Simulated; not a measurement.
# Gd2S4, PBE0: a self-consistent calculation at fixed positions

Program: an electronic-structure code (development build), plane waves with its own PAW datasets. The cell matches entry 4343635 of the Crystallography Open Database, at 1.003 times its volume per atom.

## Input

Lengths are in Å, energies in eV and positions fractional. Keys for the starting density, mixing and convergence are left out.

```yaml
crystal:
  lattice:
    - [0.0, 3.944805, 3.944805]
    - [3.944805, 0.0, 3.944805]
    - [3.944805, 3.944805, 0.0]
  atoms:
    - { symbol: Gd, position: [0.0, 0.0, 0.0], spin: 7.0 }
    - { symbol: Gd, position: [0.25, 0.25, 0.25], spin: 7.0 }
    - { symbol: S, position: [0.625, 0.625, 0.625] }
    - { symbol: S, position: [0.125, 0.625, 0.625] }
    - { symbol: S, position: [0.625, 0.625, 0.125] }
    - { symbol: S, position: [0.625, 0.125, 0.625] }
kpoints:
  mp_grid: { grid: [4, 4, 4], shift: [0, 0, 0] }
magnetization:
  spin_polarized: true
scf:
  occupations: { method: fermi_dirac, width: 0.0197 }
hamiltonian:
  pseudopotentials: { kind: paw }
  xc: pbe0
basis:
  ecutwfc: 420
```

## Result

- Free energy: -22277.6471 eV per cell, -3712.9412 eV per atom (its zero depends on the PAW datasets)
- Energy extrapolated to zero smearing: -22277.6447 eV per cell
- Valence electrons: 60
- k-points at the start of the run: 8
- Spin: collinear
- Total spin moment of the cell: about 14.5 μB

Electrons near each atom are the smooth valence density's integral over a sphere (radii in Å: Gd 1.40, S 1.32). The spheres may overlap, only waves up to 11 Å⁻¹ are summed, and the values aren't ionic charges. The spin moments are the program's own, from other spheres that don't overlap.

| Atom | Electrons | Spin moment, μB |
|---|---|---|
| Gd 1 | 15.59 | 7.56 |
| Gd 2 | 15.59 | 7.56 |
| S 3 | 5.17 | -0.32 |
| S 4 | 5.17 | -0.32 |
| S 5 | 5.17 | -0.32 |
| S 6 | 5.17 | -0.32 |

Long-wave Fourier components of the smooth valence density, as its integral over the cell times exp(-iG·r), in electrons:

| h k l | d, Å | Re | Im |
|---|---|---|---|
| 0 0 1 | 4.555 | 7.60 | -7.60 |
| 0 1 0 | 4.555 | 7.60 | -7.60 |
| 1 0 0 | 4.555 | 7.60 | -7.60 |
| 1 1 1 | 4.555 | 7.60 | 7.60 |
| 0 1 -1 | 2.789 | 19.2 | 0.00 |
| 1 0 -1 | 2.789 | 19.2 | 0.00 |
| 1 1 2 | 2.789 | 19.2 | 0.00 |
| 1 2 1 | 2.789 | 19.2 | 0.00 |
| 1 -1 0 | 2.789 | 19.2 | 0.00 |
| 2 1 1 | 2.789 | 19.2 | 0.00 |
| 1 1 -1 | 2.379 | 10.4 | -10.4 |
| 1 2 0 | 2.379 | 10.4 | 10.4 |
| 2 1 0 | 2.379 | 10.4 | 10.4 |
| 2 2 1 | 2.379 | 10.4 | -10.4 |

This state isn't known to be the ground state.
